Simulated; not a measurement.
# Li4H4Rh, LDA: a self-consistent calculation at fixed positions

Program: an electronic-structure code (development build), plane waves with its own PAW datasets. The cell is a slab in vacuum. It was generated, and needn't be a real material.

## Input

Lengths are in Å, energies in eV and positions fractional. Keys for the starting density, mixing and convergence are left out.

```yaml
crystal:
  lattice:
    - [4.958044, 0.0, 0.0]
    - [0.850824, -4.89304, 0.0]
    - [0.0, 0.0, 13.339072]
  atoms:
    - { symbol: Li, position: [0.733486, 0.335078, 0.11959] }
    - { symbol: Li, position: [0.203841, 0.410906, 0.021998] }
    - { symbol: Li, position: [0.478132, 0.901821, 0.071287] }
    - { symbol: Li, position: [0.034833, 0.790084, 0.160785] }
    - { symbol: H, position: [0.601286, 0.023238, 0.208187] }
    - { symbol: H, position: [0.822123, 0.701048, 0.046577] }
    - { symbol: H, position: [0.912901, 0.504254, 0.24147] }
    - { symbol: H, position: [0.401042, 0.51888, 0.142074] }
    - { symbol: Rh, position: [0.264376, 0.261647, 0.228477] }
kpoints:
  mp_grid: { grid: [4, 4, 1], shift: [0.0, 0.5, 0.0] }
magnetization:
  spin_polarized: false
scf:
  occupations: { method: methfessel_paxton, width: 0.0138 }
hamiltonian:
  pseudopotentials: { kind: paw }
  xc: lda
basis:
  ecutwfc: 420
```

## Result

- Free energy: -7145.8528 eV per cell, -793.9836 eV per atom (its zero depends on the PAW datasets)
- Energy extrapolated to zero smearing: -7145.8528 eV per cell
- Valence electrons: 33
- k-points at the start of the run: 8
- Spin: not polarised

Electrons near each atom are the smooth valence density's integral over a sphere (radii in Å: Li 1.40, H 0.66, Rh 1.40). The spheres may overlap, only waves up to 11 Å⁻¹ are summed, and the values aren't ionic charges.

| Atom | Electrons |
|---|---|
| Li 1 | 2.75 |
| Li 2 | 2.51 |
| Li 3 | 2.67 |
| Li 4 | 2.71 |
| H 5 | 0.59 |
| H 6 | 0.59 |
| H 7 | 0.58 |
| H 8 | 0.60 |
| Rh 9 | 15.98 |

Long-wave Fourier components of the smooth valence density, as its integral over the cell times exp(-iG·r), in electrons:

| h k l | d, Å | Re | Im |
|---|---|---|---|
| 0 0 1 | 13.339 | 13.1 | -25.6 |
| 0 0 2 | 6.670 | -13.0 | -14.0 |
| 0 1 0 | 4.893 | -2.90 | -12.7 |
| 1 0 0 | 4.885 | -1.07 | -13.3 |
| 0 1 1 | 4.594 | -14.0 | 0.44 |
| 0 1 -1 | 4.594 | 11.0 | -2.84 |
| 1 0 1 | 4.587 | -12.8 | -1.47 |
| 1 0 -1 | 4.587 | 11.5 | -3.01 |
| 0 0 3 | 4.446 | -7.72 | 7.62 |
| 0 1 2 | 3.945 | -2.41 | 12.5 |
| 0 1 -2 | 3.945 | 2.55 | 11.3 |
| 1 0 2 | 3.941 | -2.67 | 11.3 |
| 1 0 -2 | 3.941 | 2.46 | 9.66 |
| 1 1 0 | 3.797 | -14.1 | 3.59 |

This state isn't known to be the ground state.
